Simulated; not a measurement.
# CoCs2F6, PBE +U: a self-consistent calculation at fixed positions

Program: an electronic-structure code (development build), plane waves with its own PAW datasets. The cell is a known structure type with other elements put in, at an estimated volume. It was generated, and needn't be a real material.

## Input

Lengths are in Å, energies in eV and positions fractional. Keys for the starting density, mixing and convergence are left out.

```yaml
crystal:
  lattice:
    - [0.0, 4.45394222, 4.45394222]
    - [4.45394222, 0.0, 4.45394222]
    - [4.45394222, 4.45394222, 0.0]
  atoms:
    - { symbol: Co, position: [0.0, 0.0, 0.0], spin: 3.0 }
    - { symbol: Cs, position: [0.25, 0.25, 0.25] }
    - { symbol: Cs, position: [0.75, 0.75, 0.75] }
    - { symbol: F, position: [0.797832532, 0.202167468, 0.202167468] }
    - { symbol: F, position: [0.202167468, 0.797832532, 0.797832532] }
    - { symbol: F, position: [0.202167468, 0.797832532, 0.202167468] }
    - { symbol: F, position: [0.797832532, 0.202167468, 0.797832532] }
    - { symbol: F, position: [0.202167468, 0.202167468, 0.797832532] }
    - { symbol: F, position: [0.797832532, 0.797832532, 0.202167468] }
kpoints:
  mp_grid: { grid: [4, 4, 4], shift: [0.0, 0.0, 0.0] }
magnetization:
  spin_polarized: true
scf:
  occupations: { method: fermi_dirac }
hamiltonian:
  pseudopotentials: { kind: paw }
  xc: pbe
  hubbard:
    sites: [{ species: Co, l: d, u_eff: 4.23 }]
    projectors: all-electron-ortho-atomic
basis:
  ecutwfc: 420
```

## Result

- Free energy: -21319.6419 eV per cell, -2368.8491 eV per atom (its zero depends on the PAW datasets)
- Energy extrapolated to zero smearing: -21319.6419 eV per cell
- Valence electrons: 77
- k-points at the start of the run: 36 (the crystal's symmetry wasn't imposed)
- Spin: collinear
- Total spin moment of the cell: about 1.0 μB

Electrons near each atom are the smooth valence density's integral over a sphere (radii in Å: Co 1.39, Cs 1.40, F 0.96). The spheres may overlap, only waves up to 11 Å⁻¹ are summed, and the values aren't ionic charges. The spin moments are the program's own, from other spheres that don't overlap.

| Atom | Electrons | Spin moment, μB |
|---|---|---|
| Co 1 | 18.64 | 0.93 |
| Cs 2 | 6.68 | 0.00 |
| Cs 3 | 6.68 | 0.00 |
| F 4 | 6.69 | -0.01 |
| F 5 | 6.69 | -0.01 |
| F 6 | 6.69 | -0.01 |
| F 7 | 6.69 | -0.01 |
| F 8 | 6.69 | -0.01 |
| F 9 | 6.69 | -0.01 |

Eigenvalues of the Hubbard occupation matrices (spin up; spin down):

- Co 1 3d: 0.48 0.48 1.00 1.00 1.00; 0.19 0.38 0.38 1.00 1.00

Long-wave Fourier components of the smooth valence density, as its integral over the cell times exp(-iG·r), in electrons:

| h k l | d, Å | Re | Im |
|---|---|---|---|
| 0 0 1 | 5.143 | 26.3 | 0.00 |
| 0 1 0 | 5.143 | 26.3 | 0.00 |
| 1 0 0 | 5.143 | 26.3 | 0.00 |
| 1 1 1 | 5.143 | 26.3 | 0.00 |
| 0 1 1 | 4.454 | 18.5 | 0.00 |
| 1 0 1 | 4.454 | 18.5 | 0.00 |
| 1 1 0 | 4.454 | 18.5 | 0.00 |
| 0 1 -1 | 3.149 | 11.8 | 0.00 |
| 1 0 -1 | 3.149 | 11.8 | 0.00 |
| 1 1 2 | 3.149 | 11.8 | 0.00 |
| 1 2 1 | 3.149 | 11.8 | 0.00 |
| 1 -1 0 | 3.149 | 11.8 | 0.00 |
| 2 1 1 | 3.149 | 11.8 | 0.00 |
| 0 1 2 | 2.686 | 9.53 | 0.00 |

This state isn't known to be the ground state.
